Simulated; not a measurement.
# YGe2Pd2, PBE: a self-consistent calculation at fixed positions

Program: an electronic-structure code (development build), plane waves with its own PAW datasets. The cell is a crystal's, with a point defect. It was generated, and needn't be a real material.

## Input

Lengths are in Å, energies in eV and positions fractional. Keys for the starting density, mixing and convergence are left out.

```yaml
crystal:
  lattice:
    - [-0.038369, 4.17125, 0.039245]
    - [4.321625, -0.038369, -0.008746]
    - [2.151903, 2.020332, -4.708877]
  atoms:
    - { symbol: "Y", position: [0.018281, 0.021705, 0.994689] }
    - { symbol: Ge, position: [0.381801, 0.401535, 0.213624] }
    - { symbol: Ge, position: [0.646766, 0.651113, 0.743272] }
    - { symbol: Pd, position: [0.772461, 0.277046, 0.479133] }
    - { symbol: Pd, position: [0.276741, 0.752802, 0.479271] }
kpoints:
  mp_grid: { grid: [5, 5, 4], shift: [0.5, 0.0, 0.0] }
magnetization:
  spin_polarized: false
scf:
  occupations: { method: cold, width: 0.061 }
  lower_state_search: "off"
hamiltonian:
  pseudopotentials: { kind: paw }
  xc: pbe
basis:
  ecutwfc: 420
```

## Result

- Free energy: -26387.7642 eV per cell, -5277.5528 eV per atom (its zero depends on the PAW datasets)
- Energy extrapolated to zero smearing: -26387.7643 eV per cell
- Valence electrons: 75
- k-points at the start of the run: 51
- Spin: not polarised

Electrons near each atom are the smooth valence density's integral over a sphere (radii in Å: Y 1.40, Ge 1.40, Pd 1.40). The spheres may overlap, only waves up to 11 Å⁻¹ are summed, and the values aren't ionic charges.

| Atom | Electrons |
|---|---|
| Y 1 | 8.86 |
| Ge 2 | 13.54 |
| Ge 3 | 13.51 |
| Pd 4 | 17.62 |
| Pd 5 | 17.61 |

Long-wave Fourier components of the smooth valence density, as its integral over the cell times exp(-iG·r), in electrons:

| h k l | d, Å | Re | Im |
|---|---|---|---|
| 0 0 1 | 4.723 | -19.7 | -3.35 |
| 0 1 1 | 3.935 | -8.13 | -0.12 |
| 0 1 0 | 3.924 | -10.8 | 1.85 |
| 1 0 0 | 3.842 | -8.41 | 0.61 |
| 1 0 1 | 3.788 | -10.4 | -1.35 |
| 1 -1 0 | 3.028 | 1.27 | 3.03 |
| 1 1 1 | 2.974 | 0.97 | -0.68 |
| 1 -1 -1 | 2.569 | 24.9 | -3.95 |
| 0 1 2 | 2.550 | 12.5 | 0.48 |
| 0 1 -1 | 2.540 | 16.2 | -4.33 |
| 1 0 -1 | 2.536 | 15.8 | -3.30 |
| 1 -1 1 | 2.530 | 26.4 | 2.12 |
| 1 1 0 | 2.529 | 22.5 | -5.72 |
| 1 1 2 | 2.504 | 27.7 | -0.43 |

This state isn't known to be the ground state.
